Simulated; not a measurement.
# Ga2La2Cd2Te6, a composed functional: a self-consistent calculation at fixed positions

Program: an electronic-structure code (development build), plane waves with its own PAW datasets. The cell is a known structure type with other elements put in, at an estimated volume. It was generated, and needn't be a real material.

## Input

Lengths are in Å, energies in eV and positions fractional. Keys for the starting density, mixing and convergence are left out.

```yaml
crystal:
  lattice:
    - [4.379437, 0.0, 0.0]
    - [2.189719, -7.883403, 0.0]
    - [0.0, 0.0, -11.486677]
  atoms:
    - { symbol: Ga, position: [0.74568, 0.50864, 0.75] }
    - { symbol: Ga, position: [0.25432, 0.49136, 0.25] }
    - { symbol: La, position: [0.0, 0.0, 0.5] }
    - { symbol: La, position: [0.0, 0.0, 0.0] }
    - { symbol: Cd, position: [0.46032, 0.07936, 0.75] }
    - { symbol: Cd, position: [0.53968, 0.92064, 0.25] }
    - { symbol: Te, position: [0.0644, 0.8712, 0.75] }
    - { symbol: Te, position: [0.9356, 0.1288, 0.25] }
    - { symbol: Te, position: [0.37156, 0.25688, 0.55545] }
    - { symbol: Te, position: [0.62844, 0.74312, 0.05545] }
    - { symbol: Te, position: [0.62844, 0.74312, 0.44455] }
    - { symbol: Te, position: [0.37156, 0.25688, 0.94455] }
kpoints:
  mp_grid: { grid: [4, 3, 2], shift: [0.5, 0.0, 0.5] }
magnetization:
  spin_polarized: false
scf:
  occupations: { method: fermi_dirac }
  lower_state_search: "off"
hamiltonian:
  pseudopotentials: { kind: paw }
  xc: { exchange: r2scan, correlation: pbe }
basis:
  ecutwfc: 500
```

## Result

- Free energy: -78618.0762 eV per cell, -6551.5063 eV per atom (its zero depends on the PAW datasets)
- Energy extrapolated to zero smearing: -78618.0762 eV per cell
- Valence electrons: 184
- k-points at the start of the run: 6
- Spin: not polarised

Electrons near each atom are the smooth valence density's integral over a sphere (radii in Å: Ga 1.40, La 1.40, Cd 1.40, Te 1.40). The spheres may overlap, only waves up to 11 Å⁻¹ are summed, and the values aren't ionic charges.

| Atom | Electrons |
|---|---|
| Ga 1 | 11.38 |
| Ga 2 | 11.38 |
| La 3 | 8.29 |
| La 4 | 8.29 |
| Cd 5 | 18.93 |
| Cd 6 | 18.93 |
| Te 7 | 14.33 |
| Te 8 | 14.33 |
| Te 9 | 14.27 |
| Te 10 | 14.27 |
| Te 11 | 14.27 |
| Te 12 | 14.27 |

Long-wave Fourier components of the smooth valence density, as its integral over the cell times exp(-iG·r), in electrons:

| h k l | d, Å | Re | Im |
|---|---|---|---|
| 0 1 0 | 7.883 | 44.7 | 0.00 |
| 0 1 1 | 6.500 | 14.9 | 0.00 |
| 0 1 -1 | 6.500 | -14.9 | 0.00 |
| 0 0 2 | 5.743 | -27.3 | 0.00 |
| 0 1 2 | 4.642 | -13.1 | 0.00 |
| 0 1 -2 | 4.642 | -13.1 | 0.00 |
| 1 1 0 | 4.220 | -30.3 | 0.00 |
| 1 0 0 | 4.220 | -30.3 | 0.00 |
| 1 1 1 | 3.961 | -7.98 | 0.00 |
| 1 1 -1 | 3.961 | 7.98 | 0.00 |
| 1 0 1 | 3.961 | 7.98 | 0.00 |
| 1 0 -1 | 3.961 | -7.98 | 0.00 |
| 0 2 0 | 3.942 | 1.62 | 0.00 |
| 0 2 1 | 3.728 | 4.08 | 0.00 |

This state isn't known to be the ground state.
